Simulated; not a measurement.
# Ga4Au4Ca4, r2SCAN: a self-consistent calculation at fixed positions

Program: an electronic-structure code (development build), plane waves with its own PAW datasets. The cell is disordered. It was generated, and needn't be a real material.

## Input

Lengths are in Å, energies in eV and positions fractional. Keys for the starting density, mixing and convergence are left out.

```yaml
crystal:
  lattice:
    - [5.644288, 0.976996, -0.865955]
    - [0.363726, 6.508382, 0.006436]
    - [-1.288738, -0.488219, 7.6679]
  atoms:
    - { symbol: Ga, position: [0.085902, 0.984609, 0.366722] }
    - { symbol: Ga, position: [0.01811, 0.820653, 0.940822] }
    - { symbol: Ga, position: [0.596927, 0.149744, 0.793376] }
    - { symbol: Ga, position: [0.756516, 0.524325, 0.847999] }
    - { symbol: Au, position: [0.209072, 0.162287, 0.059876] }
    - { symbol: Au, position: [0.188327, 0.997754, 0.72347] }
    - { symbol: Au, position: [0.564917, 0.385965, 0.079508] }
    - { symbol: Au, position: [0.244891, 0.540747, 0.751485] }
    - { symbol: Ca, position: [0.702885, 0.802442, 0.556783] }
    - { symbol: Ca, position: [0.735731, 0.297755, 0.505307] }
    - { symbol: Ca, position: [0.666473, 0.819563, 0.134565] }
    - { symbol: Ca, position: [0.136701, 0.46456, 0.353952] }
kpoints:
  mp_grid: { grid: [4, 3, 3], shift: [0.5, 0.5, 0.5] }
magnetization:
  spin_polarized: false
scf:
  occupations: { method: gaussian, width: 0.014 }
  lower_state_search: "off"
hamiltonian:
  pseudopotentials: { kind: paw }
  xc: r2scan
basis:
  ecutwfc: 500
```

## Result

- Free energy: -75104.0797 eV per cell, -6258.6733 eV per atom (its zero depends on the PAW datasets)
- Energy extrapolated to zero smearing: -75104.0793 eV per cell
- Valence electrons: 168
- k-points at the start of the run: 18
- Spin: not polarised

Electrons near each atom are the smooth valence density's integral over a sphere (radii in Å: Ga 1.40, Au 1.40, Ca 1.40). The spheres may overlap, only waves up to 11 Å⁻¹ are summed, and the values aren't ionic charges.

| Atom | Electrons |
|---|---|
| Ga 1 | 11.92 |
| Ga 2 | 12.06 |
| Ga 3 | 12.02 |
| Ga 4 | 12.05 |
| Au 5 | 17.87 |
| Au 6 | 17.95 |
| Au 7 | 17.92 |
| Au 8 | 17.89 |
| Ca 9 | 8.48 |
| Ca 10 | 8.51 |
| Ca 11 | 8.51 |
| Ca 12 | 8.43 |

Long-wave Fourier components of the smooth valence density, as its integral over the cell times exp(-iG·r), in electrons:

| h k l | d, Å | Re | Im |
|---|---|---|---|
| 0 0 1 | 7.384 | 25.7 | 26.6 |
| 0 1 0 | 6.355 | 4.37 | -11.3 |
| 1 0 0 | 5.367 | 6.41 | -13.3 |
| 1 0 -1 | 5.176 | -17.5 | -0.68 |
| 0 1 1 | 4.817 | -14.5 | -10.1 |
| 0 1 -1 | 4.816 | 1.56 | -6.16 |
| 1 1 0 | 4.609 | 13.3 | 1.58 |
| 1 1 -1 | 4.486 | 6.35 | -3.74 |
| 1 0 1 | 3.813 | -4.99 | -3.13 |
| 1 -1 0 | 3.730 | 23.2 | -32.5 |
| 0 0 2 | 3.692 | -6.24 | 1.11 |
| 1 -1 -1 | 3.664 | 8.07 | -6.30 |
| 1 0 -2 | 3.613 | 1.34 | -4.63 |
| 1 1 1 | 3.511 | -9.74 | 8.33 |

This state isn't known to be the ground state.
